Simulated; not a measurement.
# Ba2In4Ir2, a composed functional: a self-consistent calculation at fixed positions

Program: an electronic-structure code (development build), plane waves with its own PAW datasets. The cell is strained, with displaced atoms. It was generated, and needn't be a real material.

## Input

Lengths are in Å, energies in eV and positions fractional. Keys for the starting density, mixing and convergence are left out.

```yaml
crystal:
  lattice:
    - [4.457713, 0.076544, -0.086352]
    - [2.12946, -5.842671, -0.118342]
    - [0.157004, -0.105244, -8.075841]
  atoms:
    - { symbol: Ba, position: [0.015569, 0.897566, 0.761788] }
    - { symbol: Ba, position: [0.013987, 0.094091, 0.198832] }
    - { symbol: In, position: [0.375654, 0.311665, 0.918551] }
    - { symbol: In, position: [0.616554, 0.675207, 0.450814] }
    - { symbol: In, position: [0.673771, 0.598986, 0.052289] }
    - { symbol: In, position: [0.323016, 0.321009, 0.579167] }
    - { symbol: Ir, position: [0.744049, 0.436285, 0.764329] }
    - { symbol: Ir, position: [0.202388, 0.541386, 0.233322] }
kpoints:
  mp_grid: { grid: [3, 2, 1], shift: [0, 0, 0] }
magnetization:
  spin_polarized: false
scf:
  occupations: { method: fermi_dirac }
hamiltonian:
  pseudopotentials: { kind: paw }
  xc:
    exchange: pbe
    correlation: pbe
    exx: { coeff: 0.304, omega: 0.33 }
basis:
  ecutwfc: 420
```

## Result

The hybrid ran on the mesh above. Its free energy and density were then corrected to a 4×3×3 mesh, by adding the change that a PBE run showed between the two meshes.

- Free energy: -58197.3473 eV per cell, -7274.6684 eV per atom (its zero depends on the PAW datasets)
- Valence electrons: 106
- k-points at the start of the run: 4
- Spin: not polarised

Electrons near each atom are the smooth valence density's integral over a sphere (radii in Å: Ba 1.40, In 1.40, Ir 1.40). The spheres may overlap, only waves up to 11 Å⁻¹ are summed, and the values aren't ionic charges.

| Atom | Electrons |
|---|---|
| Ba 1 | 7.40 |
| Ba 2 | 7.41 |
| In 3 | 11.87 |
| In 4 | 11.42 |
| In 5 | 11.73 |
| In 6 | 11.51 |
| Ir 7 | 16.26 |
| Ir 8 | 15.95 |

Long-wave Fourier components of the smooth valence density, as its integral over the cell times exp(-iG·r), in electrons:

| h k l | d, Å | Re | Im |
|---|---|---|---|
| 0 0 1 | 8.069 | 6.20 | 4.47 |
| 0 1 0 | 5.877 | -39.1 | -5.57 |
| 0 1 1 | 4.812 | 12.1 | -3.37 |
| 0 1 -1 | 4.691 | -19.0 | -4.87 |
| 1 0 0 | 4.213 | -8.44 | -0.88 |
| 1 1 0 | 4.117 | 0.33 | -1.73 |
| 0 0 2 | 4.035 | -9.21 | -2.88 |
| 1 0 1 | 3.778 | -9.63 | -2.36 |
| 1 1 1 | 3.737 | 9.44 | 3.34 |
| 1 0 -1 | 3.693 | 14.6 | 8.46 |
| 1 1 -1 | 3.601 | -0.12 | -2.45 |
| 0 1 2 | 3.369 | 1.28 | 3.76 |
| 0 1 -2 | 3.285 | 4.02 | 1.46 |
| 1 -1 0 | 2.994 | 24.8 | -5.29 |

This state isn't known to be the ground state.
